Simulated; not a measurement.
# Si2GdCo2, r2SCAN: a self-consistent calculation at fixed positions

Program: an electronic-structure code (development build), plane waves with its own PAW datasets. The cell is a known structure type with other elements put in, at an estimated volume. It was generated, and needn't be a real material.

## Input

Lengths are in Å, energies in eV and positions fractional. Keys for the starting density, mixing and convergence are left out.

```yaml
crystal:
  lattice:
    - [0.0, 3.934875, 0.0]
    - [3.934875, 0.0, 0.0]
    - [1.967437, 1.967437, -4.923561]
  atoms:
    - { symbol: Si, position: [0.38, 0.38, 0.24] }
    - { symbol: Si, position: [0.62, 0.62, 0.76] }
    - { symbol: Gd, position: [0.0, 0.0, 0.0] }
    - { symbol: Co, position: [0.75, 0.25, 0.5] }
    - { symbol: Co, position: [0.25, 0.75, 0.5] }
kpoints:
  mp_grid: { grid: [5, 5, 4], shift: [0.0, 0.0, 0.5] }
magnetization:
  spin_polarized: false
scf:
  occupations: { method: fermi_dirac, width: 0.0185 }
  lower_state_search: standard
hamiltonian:
  pseudopotentials: { kind: paw }
  xc: r2scan
basis:
  ecutwfc: 500
```

## Result

- Free energy: -20882.5808 eV per cell, -4176.5162 eV per atom (its zero depends on the PAW datasets)
- Energy extrapolated to zero smearing: -20882.5787 eV per cell
- Valence electrons: 60
- k-points at the start of the run: 30
- Spin: not polarised

Electrons near each atom are the smooth valence density's integral over a sphere (radii in Å: Si 1.40, Gd 1.40, Co 1.39). The spheres may overlap, only waves up to 11 Å⁻¹ are summed, and the values aren't ionic charges.

| Atom | Electrons |
|---|---|
| Si 1 | 3.76 |
| Si 2 | 3.76 |
| Gd 3 | 15.91 |
| Co 4 | 16.92 |
| Co 5 | 16.92 |

Long-wave Fourier components of the smooth valence density, as its integral over the cell times exp(-iG·r), in electrons:

| h k l | d, Å | Re | Im |
|---|---|---|---|
| 0 0 1 | 4.924 | -15.6 | 0.00 |
| 0 1 0 | 3.654 | 9.72 | 0.00 |
| 0 1 1 | 3.654 | 9.72 | 0.00 |
| 1 0 0 | 3.654 | 9.72 | 0.00 |
| 1 0 1 | 3.654 | 9.72 | 0.00 |
| 1 1 1 | 2.782 | -12.8 | 0.00 |
| 1 -1 0 | 2.782 | -12.8 | 0.00 |
| 0 1 -1 | 2.521 | 9.61 | 0.00 |
| 1 0 -1 | 2.521 | 9.61 | 0.00 |
| 0 1 2 | 2.521 | 9.60 | 0.00 |
| 1 0 2 | 2.521 | 9.60 | 0.00 |
| 0 0 2 | 2.462 | 29.9 | 0.00 |
| 1 1 0 | 2.422 | 30.7 | 0.00 |
| 1 -1 1 | 2.422 | 30.7 | 0.00 |

This state isn't known to be the ground state.
